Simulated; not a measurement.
# Se8Ni3, BLYP: a self-consistent calculation at fixed positions

Program: an electronic-structure code (development build), plane waves with its own PAW datasets. The cell is a known structure type with other elements put in, then strained and with its atoms displaced. It was generated, and needn't be a real material.

## Input

Lengths are in Å, energies in eV and positions fractional. Keys for the starting density, mixing and convergence are left out.

```yaml
crystal:
  lattice:
    - [4.217662, 2.486168, 3.387163]
    - [-4.223787, 2.484339, 3.396189]
    - [-0.004646, -4.901455, 3.341575]
  atoms:
    - { symbol: Se, position: [0.905048, 0.145886, 0.626299] }
    - { symbol: Se, position: [0.602089, 0.907038, 0.119671] }
    - { symbol: Se, position: [0.142123, 0.616086, 0.848572] }
    - { symbol: Se, position: [0.098317, 0.848531, 0.413944] }
    - { symbol: Se, position: [0.394376, 0.137605, 0.87131] }
    - { symbol: Se, position: [0.911689, 0.368893, 0.129207] }
    - { symbol: Ni, position: [0.495417, 0.502298, 0.017258] }
    - { symbol: Ni, position: [0.978313, 0.472554, 0.450808] }
    - { symbol: Ni, position: [0.478582, 0.003689, 0.478652] }
    - { symbol: Se, position: [0.38491, 0.365002, 0.372173] }
    - { symbol: Se, position: [0.625939, 0.6152, 0.617316] }
kpoints:
  mp_grid: { grid: [3, 3, 3], shift: [0.5, 0.5, 0.0] }
magnetization:
  spin_polarized: false
scf:
  occupations: { method: gaussian, width: 0.0368 }
  lower_state_search: "off"
hamiltonian:
  pseudopotentials: { kind: paw }
  xc: blyp
basis:
  ecutwfc: 420
```

## Result

- Free energy: -61385.3582 eV per cell, -5580.4871 eV per atom (its zero depends on the PAW datasets)
- Energy extrapolated to zero smearing: -61385.3550 eV per cell
- Valence electrons: 182
- k-points at the start of the run: 14
- Spin: not polarised

Electrons near each atom are the smooth valence density's integral over a sphere (radii in Å: Se 1.40, Ni 1.38). The spheres may overlap, only waves up to 11 Å⁻¹ are summed, and the values aren't ionic charges.

| Atom | Electrons |
|---|---|
| Se 1 | 14.98 |
| Se 2 | 15.05 |
| Se 3 | 14.90 |
| Se 4 | 15.01 |
| Se 5 | 15.04 |
| Se 6 | 15.25 |
| Ni 7 | 17.68 |
| Ni 8 | 18.29 |
| Ni 9 | 17.75 |
| Se 10 | 15.09 |
| Se 11 | 14.98 |

Long-wave Fourier components of the smooth valence density, as its integral over the cell times exp(-iG·r), in electrons:

| h k l | d, Å | Re | Im |
|---|---|---|---|
| 0 1 0 | 5.960 | -18.6 | -7.88 |
| 1 0 0 | 5.951 | -15.3 | -3.83 |
| 0 0 1 | 5.929 | -19.9 | -5.08 |
| 1 0 -1 | 4.254 | -23.3 | -1.41 |
| 0 1 -1 | 4.253 | -10.3 | -4.26 |
| 1 -1 0 | 4.221 | -18.9 | 1.07 |
| 1 1 0 | 4.202 | -16.6 | -2.49 |
| 0 1 1 | 4.156 | -15.6 | 1.43 |
| 1 0 1 | 4.148 | -16.8 | -0.51 |
| 1 1 -1 | 3.485 | 5.98 | -2.26 |
| 1 -1 -1 | 3.441 | 5.58 | 3.16 |
| 1 -1 1 | 3.436 | 9.04 | 14.9 |
| 1 1 1 | 3.375 | 6.50 | 15.7 |
| 0 2 0 | 2.980 | 36.5 | 2.66 |

This state isn't known to be the ground state.
